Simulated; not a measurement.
# Se4Nb2Na2, r2SCAN with spin-orbit coupling: a self-consistent calculation at fixed positions

Program: an electronic-structure code (development build), plane waves with its own PAW datasets. The cell is a known structure type with other elements put in, then strained and with its atoms displaced. It was generated, and needn't be a real material.

## Input

Lengths are in Å, energies in eV and positions fractional. Keys for the starting density, mixing and convergence are left out.

```yaml
crystal:
  lattice:
    - [1.703991, 2.969479, 0.00699]
    - [-1.710373, 2.973164, -0.004339]
    - [0.048868, 0.006601, 14.816634]
  atoms:
    - { symbol: Se, position: [0.332261, 0.335507, 0.145864] }
    - { symbol: Se, position: [0.656066, 0.684046, 0.638253] }
    - { symbol: Se, position: [0.355182, 0.321861, 0.358017] }
    - { symbol: Se, position: [0.653596, 0.688509, 0.859183] }
    - { symbol: Nb, position: [0.979291, 0.002197, 0.247979], spin: 1, spin_axis: [0.0033, 0.00045, 0.99999] }
    - { symbol: Nb, position: [0.979249, 0.996757, 0.749225], spin: 1, spin_axis: [0.0033, 0.00045, 0.99999] }
    - { symbol: Na, position: [0.020152, 0.018081, 0.002707] }
    - { symbol: Na, position: [0.982234, 0.013552, 0.501379] }
kpoints:
  mp_grid: { grid: [6, 6, 2], shift: [0.5, 0.0, 0.0] }
magnetization:
  noncollinear: true
  spin_orbit: true
scf:
  occupations: { method: fermi_dirac }
hamiltonian:
  pseudopotentials: { kind: paw_fr }
  xc: r2scan
basis:
  ecutwfc: 500
```

## Result

- Free energy: -34001.7522 eV per cell, -4250.2190 eV per atom (its zero depends on the PAW datasets)
- Energy extrapolated to zero smearing: -34001.7512 eV per cell
- Valence electrons: 108
- k-points at the start of the run: 72
- Spin: spinor wavefunctions, with every site's spin moment under 0.01 μB

Electrons near each atom are the smooth valence density's integral over a sphere (radii in Å: Se 1.40, Nb 1.40, Na 1.40). The spheres may overlap, only waves up to 11 Å⁻¹ are summed, and the values aren't ionic charges.

| Atom | Electrons |
|---|---|
| Se 1 | 15.45 |
| Se 2 | 15.35 |
| Se 3 | 15.35 |
| Se 4 | 15.34 |
| Nb 5 | 11.65 |
| Nb 6 | 11.52 |
| Na 7 | 8.32 |
| Na 8 | 8.35 |

Long-wave Fourier components of the smooth valence density, as the integral over the cell of the density times exp(-iG·r), in electrons:

| h k l | d, Å | Re | Im |
|---|---|---|---|
| 0 0 1 | 14.816 | -0.40 | -0.62 |
| 0 0 2 | 7.408 | -18.8 | -0.74 |
| 0 0 3 | 4.939 | -0.98 | 1.83 |
| 0 0 4 | 3.704 | -14.1 | 0.17 |
| 1 1 0 | 2.971 | 4.43 | 1.31 |
| 0 0 5 | 2.963 | 2.37 | 0.47 |
| 0 1 0 | 2.963 | 7.84 | -0.40 |
| 1 0 0 | 2.958 | 2.18 | 1.55 |
| 1 1 1 | 2.914 | 28.1 | -3.09 |
| 1 1 -1 | 2.913 | -28.8 | -0.79 |
| 0 1 -1 | 2.909 | 30.0 | -1.29 |
| 1 0 1 | 2.904 | -26.6 | -2.11 |
| 0 1 1 | 2.903 | -30.3 | 1.70 |
| 1 0 -1 | 2.897 | 28.4 | -2.08 |

This state isn't known to be the ground state.
